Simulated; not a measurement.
# Pb3Sr, a composed functional: a self-consistent calculation at fixed positions

Program: an electronic-structure code (development build), plane waves with its own PAW datasets. The cell matches entry 1523141 of the Crystallography Open Database, at 1.020 times its volume per atom.

## Input

Lengths are in Å, energies in eV and positions fractional. Keys for the starting density, mixing and convergence are left out.

```yaml
crystal:
  lattice:
    - [4.98781, 0.0, 0.0]
    - [0.0, 4.98781, 0.0]
    - [0.0, 0.0, 5.058274]
  atoms:
    - { symbol: Pb, position: [0.5, 0.5, 0.0] }
    - { symbol: Pb, position: [0.0, 0.5, 0.5] }
    - { symbol: Pb, position: [0.5, 0.0, 0.5] }
    - { symbol: Sr, position: [0.0, 0.0, 0.0] }
kpoints:
  mp_grid: { grid: [4, 4, 4], shift: [0.5, 0.5, 0.0] }
magnetization:
  spin_polarized: false
scf:
  occupations: { method: fermi_dirac }
  lower_state_search: "off"
hamiltonian:
  pseudopotentials: { kind: paw }
  xc: { exchange: pbe, correlation: pbe }
basis:
  ecutwfc: 420
```

## Result

- Free energy: -39264.9293 eV per cell, -9816.2323 eV per atom (its zero depends on the PAW datasets)
- Energy extrapolated to zero smearing: -39264.9057 eV per cell
- Valence electrons: 52
- k-points at the start of the run: 9
- Spin: not polarised

Electrons near each atom are the smooth valence density's integral over a sphere (radii in Å: Pb 1.40, Sr 1.40). The spheres may overlap, only waves up to 11 Å⁻¹ are summed, and the values aren't ionic charges.

| Atom | Electrons |
|---|---|
| Pb 1 | 12.01 |
| Pb 2 | 12.00 |
| Pb 3 | 12.00 |
| Sr 4 | 8.06 |

Long-wave Fourier components of the smooth valence density, as its integral over the cell times exp(-iG·r), in electrons:

| h k l | d, Å | Re | Im |
|---|---|---|---|
| 0 0 1 | 5.058 | -3.72 | 0.00 |
| 0 1 0 | 4.988 | -3.72 | 0.00 |
| 1 0 0 | 4.988 | -3.72 | 0.00 |
| 0 1 1 | 3.552 | -3.30 | 0.00 |
| 0 1 -1 | 3.552 | -3.30 | 0.00 |
| 1 0 1 | 3.552 | -3.30 | 0.00 |
| 1 0 -1 | 3.552 | -3.30 | 0.00 |
| 1 1 0 | 3.527 | -3.28 | 0.00 |
| 1 -1 0 | 3.527 | -3.28 | 0.00 |
| 1 1 1 | 2.893 | 25.9 | 0.00 |
| 1 1 -1 | 2.893 | 25.9 | 0.00 |
| 1 -1 1 | 2.893 | 25.9 | 0.00 |
| 1 -1 -1 | 2.893 | 25.9 | 0.00 |
| 0 0 2 | 2.529 | 21.9 | 0.00 |

This state isn't known to be the ground state.
